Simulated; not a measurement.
# Ni2F4, r2SCAN +U: a self-consistent calculation at fixed positions

Program: an electronic-structure code (development build), plane waves with its own PAW datasets. The cell matches entry 2100985 of the Crystallography Open Database, at 0.962 times its volume per atom.

## Input

Lengths are in Å, energies in eV and positions fractional. Keys for the starting density, mixing and convergence are left out.

```yaml
crystal:
  lattice:
    - [4.59050394, 0.0, 0.0]
    - [0.0, 4.59050394, 0.0]
    - [0.0, 0.0, 3.04434221]
  atoms:
    - { symbol: Ni, position: [0.0, 0.0, 0.0] }
    - { symbol: Ni, position: [0.5, 0.5, 0.5] }
    - { symbol: F, position: [0.30356, 0.30356, 0.0] }
    - { symbol: F, position: [0.19644, 0.80356, 0.5] }
    - { symbol: F, position: [0.69644, 0.69644, 0.0] }
    - { symbol: F, position: [0.80356, 0.19644, 0.5] }
kpoints:
  mp_grid: { grid: [4, 4, 6], shift: [0.0, 0.0, 0.0] }
magnetization:
  spin_polarized: true
scf:
  occupations: { method: fermi_dirac }
hamiltonian:
  pseudopotentials: { kind: paw }
  xc: r2scan
  hubbard:
    projectors: all-electron-ortho-atomic
    sites: [{ species: Ni, l: d, u_eff: 5.4 }]
basis:
  ecutwfc: 500
```

## Result

- Free energy: -14930.4272 eV per cell, -2488.4045 eV per atom (its zero depends on the PAW datasets)
- Energy extrapolated to zero smearing: -14930.4272 eV per cell
- Valence electrons: 64
- k-points at the start of the run: 52 (the crystal's symmetry wasn't imposed)
- Spin: collinear
- Total spin moment of the cell: about 0.0 μB

Electrons near each atom are the smooth valence density's integral over a sphere (radii in Å: Ni 1.38, F 0.96). The spheres may overlap, only waves up to 11 Å⁻¹ are summed, and the values aren't ionic charges. The spin moments are the program's own, from other spheres that don't overlap.

| Atom | Electrons | Spin moment, μB |
|---|---|---|
| Ni 1 | 17.70 | -1.77 |
| Ni 2 | 17.70 | 1.77 |
| F 3 | 6.79 | 0.02 |
| F 4 | 6.79 | -0.02 |
| F 5 | 6.79 | 0.02 |
| F 6 | 6.79 | -0.02 |

Long-wave Fourier components of the smooth valence density, as its integral over the cell times exp(-iG·r), in electrons:

| h k l | d, Å | Re | Im |
|---|---|---|---|
| 1 1 0 | 3.246 | 30.1 | 0.00 |
| 1 -1 0 | 3.246 | 30.1 | 0.00 |
| 0 1 1 | 2.537 | 18.1 | 0.00 |
| 0 1 -1 | 2.537 | 18.1 | 0.00 |
| 1 0 1 | 2.537 | 18.1 | 0.00 |
| 1 0 -1 | 2.537 | 18.1 | 0.00 |
| 0 2 0 | 2.295 | 8.92 | 0.00 |
| 2 0 0 | 2.295 | 8.92 | 0.00 |
| 1 1 1 | 2.220 | -15.9 | 0.00 |
| 1 1 -1 | 2.220 | -15.9 | 0.00 |
| 1 -1 1 | 2.220 | 15.9 | 0.00 |
| 1 -1 -1 | 2.220 | 15.9 | 0.00 |
| 1 2 0 | 2.053 | 9.71 | 0.00 |
| 1 -2 0 | 2.053 | -9.71 | 0.00 |

This state isn't known to be the ground state.
